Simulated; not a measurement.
# K2H2F4, PBE: a self-consistent calculation at fixed positions

Program: an electronic-structure code (development build), plane waves with its own PAW datasets. The cell matches entry 1009029 of the Crystallography Open Database, at 1.026 times its volume per atom.

## Input

Lengths are in Å, energies in eV and positions fractional. Keys for the starting density, mixing and convergence are left out.

```yaml
crystal:
  lattice:
    - [-2.85913, 2.85913, 3.433981]
    - [2.85913, -2.85913, 3.433981]
    - [2.85913, 2.85913, -3.433981]
  atoms:
    - { symbol: K, position: [0.25, 0.25, 0.0] }
    - { symbol: K, position: [0.75, 0.75, 0.0] }
    - { symbol: H, position: [0.5, 0.0, 0.5] }
    - { symbol: H, position: [0.0, 0.5, 0.5] }
    - { symbol: F, position: [0.6408, 0.1408, 0.7816] }
    - { symbol: F, position: [0.1408, 0.3592, 0.5] }
    - { symbol: F, position: [0.3592, 0.8592, 0.2184] }
    - { symbol: F, position: [0.8592, 0.6408, 0.5] }
kpoints:
  mp_grid: { grid: [4, 4, 5], shift: [0.5, 0.5, 0.5] }
magnetization:
  spin_polarized: false
scf:
  occupations: { method: fermi_dirac }
  lower_state_search: "off"
hamiltonian:
  pseudopotentials: { kind: paw }
  xc: pbe
basis:
  ecutwfc: 420
```

## Result

- Free energy: -6347.9042 eV per cell, -793.4880 eV per atom (its zero depends on the PAW datasets)
- Energy extrapolated to zero smearing: -6347.9042 eV per cell
- Valence electrons: 48
- k-points at the start of the run: 26
- Spin: not polarised

Electrons near each atom are the smooth valence density's integral over a sphere (radii in Å: K 1.40, H 0.66, F 0.96). The spheres may overlap, only waves up to 11 Å⁻¹ are summed, and the values aren't ionic charges.

| Atom | Electrons |
|---|---|
| K 1 | 7.83 |
| K 2 | 7.83 |
| H 3 | 0.92 |
| H 4 | 0.92 |
| F 5 | 6.77 |
| F 6 | 6.77 |
| F 7 | 6.77 |
| F 8 | 6.77 |

Long-wave Fourier components of the smooth valence density, as its integral over the cell times exp(-iG·r), in electrons:

| h k l | d, Å | Re | Im |
|---|---|---|---|
| 0 0 1 | 4.043 | 1.37 | 0.00 |
| 1 -1 0 | 4.043 | 1.37 | 0.00 |
| 1 1 -1 | 3.434 | 13.4 | 0.00 |
| 1 -1 1 | 2.859 | 6.31 | 0.00 |
| 1 -1 -1 | 2.859 | 6.31 | 0.00 |
| 0 2 -1 | 2.617 | -17.8 | 0.00 |
| 1 1 -2 | 2.617 | -17.8 | 0.00 |
| 2 0 -1 | 2.617 | -17.8 | 0.00 |
| 1 1 0 | 2.617 | -17.8 | 0.00 |
| 2 -1 -1 | 2.397 | -14.5 | 0.00 |
| 0 1 1 | 2.397 | 14.5 | 0.00 |
| 0 1 -2 | 2.397 | -14.5 | 0.00 |
| 1 0 1 | 2.397 | -14.5 | 0.00 |
| 1 0 -2 | 2.397 | 14.5 | 0.00 |

This state isn't known to be the ground state.
